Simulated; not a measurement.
# Sn5Sb6Re, LDA with spin-orbit coupling: a self-consistent calculation at fixed positions

Program: an electronic-structure code (development build), plane waves with its own PAW datasets. The cell is a known structure type with other elements put in, at an estimated volume. It was generated, and needn't be a real material.

## Input

Lengths are in Å, energies in eV and positions fractional. Keys for the starting density, mixing and convergence are left out.

```yaml
crystal:
  lattice:
    - [3.456107, 5.954536, 0.0]
    - [3.456107, -5.954536, 0.0]
    - [2.373085, 0.0, -6.436]
  atoms:
    - { symbol: Sn, position: [0.6686, 0.3314, 0.0] }
    - { symbol: Sn, position: [0.3314, 0.6686, 0.0] }
    - { symbol: Sn, position: [0.8238, 0.1762, 0.5] }
    - { symbol: Sn, position: [0.1762, 0.8238, 0.5] }
    - { symbol: Sb, position: [0.6184, 0.9228, 0.2361] }
    - { symbol: Sb, position: [0.0772, 0.3816, 0.7639] }
    - { symbol: Sb, position: [0.3816, 0.0772, 0.7639] }
    - { symbol: Sb, position: [0.9228, 0.6184, 0.2361] }
    - { symbol: Sb, position: [0.7756, 0.7756, 0.7723] }
    - { symbol: Sb, position: [0.2244, 0.2244, 0.2277] }
    - { symbol: Sn, position: [0.5, 0.5, 0.5] }
    - { symbol: Re, position: [0.0, 0.0, 0.0] }
kpoints:
  mp_grid: { grid: [3, 3, 3], shift: [0.5, 0.5, 0.0] }
magnetization:
  noncollinear: true
  spin_orbit: true
scf:
  occupations: { method: fermi_dirac, width: 0.0604 }
hamiltonian:
  pseudopotentials: { kind: paw_fr }
  xc: lda
basis:
  ecutwfc: 420
```

## Result

- Free energy: -78066.1551 eV per cell, -6505.5129 eV per atom (its zero depends on the PAW datasets)
- Energy extrapolated to zero smearing: -78066.1174 eV per cell
- Valence electrons: 175
- k-points at the start of the run: 10
- Spin: spinor wavefunctions, with every site's spin moment under 0.01 μB

Electrons near each atom are the smooth valence density's integral over a sphere (radii in Å: Sn 1.40, Sb 1.40, Re 1.40). The spheres may overlap, only waves up to 11 Å⁻¹ are summed, and the values aren't ionic charges.

| Atom | Electrons |
|---|---|
| Sn 1 | 12.46 |
| Sn 2 | 12.46 |
| Sn 3 | 12.41 |
| Sn 4 | 12.41 |
| Sb 5 | 13.44 |
| Sb 6 | 13.44 |
| Sb 7 | 13.44 |
| Sb 8 | 13.44 |
| Sb 9 | 13.39 |
| Sb 10 | 13.39 |
| Sn 11 | 12.44 |
| Re 12 | 14.12 |

Long-wave Fourier components of the smooth valence density, as its integral over the cell times exp(-iG·r), in electrons:

| h k l | d, Å | Re | Im |
|---|---|---|---|
| 0 0 1 | 6.436 | 9.18 | 0.00 |
| 1 -1 0 | 5.955 | 6.52 | 0.00 |
| 1 0 0 | 5.696 | 7.73 | 0.00 |
| 0 1 0 | 5.696 | 7.73 | 0.00 |
| 0 1 1 | 5.104 | 7.08 | 0.00 |
| 1 0 1 | 5.104 | 7.08 | 0.00 |
| 1 -1 1 | 4.371 | 4.23 | 0.00 |
| 1 -1 -1 | 4.371 | 4.23 | 0.00 |
| 1 0 -1 | 3.739 | -0.87 | 0.00 |
| 0 1 -1 | 3.739 | -0.87 | 0.00 |
| 1 1 1 | 3.408 | -1.60 | 0.00 |
| 2 -1 0 | 3.386 | -1.05 | 0.00 |
| 1 -2 0 | 3.386 | -1.05 | 0.00 |
| 0 1 2 | 3.257 | -7.52 | 0.00 |

This state isn't known to be the ground state.
